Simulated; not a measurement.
# COH2, PBE: a self-consistent calculation at fixed positions

Program: an electronic-structure code (development build), plane waves with its own PAW datasets. The system is an isolated atom, molecule or cluster in a periodic box.

## Input

Lengths are in Å, energies in eV and positions fractional. Keys for the starting density, mixing and convergence are left out.

```yaml
crystal:
  lattice:
    - [11.703391, 0.0, 0.0]
    - [0.0, 11.745874, 0.0]
    - [0.0, 0.0, 11.474037]
  atoms:
    - { symbol: C, position: [0.519310418, 0.491348808, 0.477645331] }
    - { symbol: O, position: [0.555202817, 0.433905633, 0.555814488] }
    - { symbol: H, position: [0.564519306, 0.566094367, 0.452880852] }
    - { symbol: H, position: [0.435480694, 0.467787243, 0.444185512] }
kpoints:
  mp_grid: { grid: [1, 1, 1], shift: [0.0, 0.0, 0.0] }
magnetization:
  spin_polarized: false
scf:
  occupations: { method: fixed }
  lower_state_search: "off"
hamiltonian:
  pseudopotentials: { kind: paw }
  xc: pbe
basis:
  ecutwfc: 420
```

## Result

- Free energy: -848.7538 eV per cell, -212.1885 eV per atom (its zero depends on the PAW datasets)
- Valence electrons: 12
- k-points at the start of the run: 1
- Spin: not polarised

Electrons near each atom are the smooth valence density's integral over a sphere (radii in Å: C 1.06, O 0.95, H 0.66). The spheres may overlap, only waves up to 11 Å⁻¹ are summed, and the values aren't ionic charges.

| Atom | Electrons |
|---|---|
| C 1 | 5.16 |
| O 2 | 5.94 |
| H 3 | 0.91 |
| H 4 | 0.88 |

Long-wave Fourier components of the smooth valence density, as its integral over the cell times exp(-iG·r), in electrons:

| h k l | d, Å | Re | Im |
|---|---|---|---|
| 0 1 0 | 11.746 | -11.0 | -2.51 |
| 1 0 0 | 11.703 | -11.1 | 2.54 |
| 0 0 1 | 11.474 | -11.1 | 1.03 |
| 1 1 0 | 8.290 | 10.9 | 0.04 |
| 1 -1 0 | 8.290 | 9.57 | -4.58 |
| 0 1 1 | 8.208 | 11.1 | 1.44 |
| 0 1 -1 | 8.208 | 9.36 | 3.15 |
| 1 0 1 | 8.193 | 9.63 | -3.27 |
| 1 0 -1 | 8.193 | 11.0 | -1.41 |
| 1 1 1 | 6.720 | -10.3 | 1.09 |
| 1 1 -1 | 6.720 | -9.88 | -1.12 |
| 1 -1 1 | 6.720 | -7.49 | 4.64 |
| 1 -1 -1 | 6.720 | -10.3 | 3.78 |
| 0 2 0 | 5.873 | 8.46 | 4.28 |

This state isn't known to be the ground state.
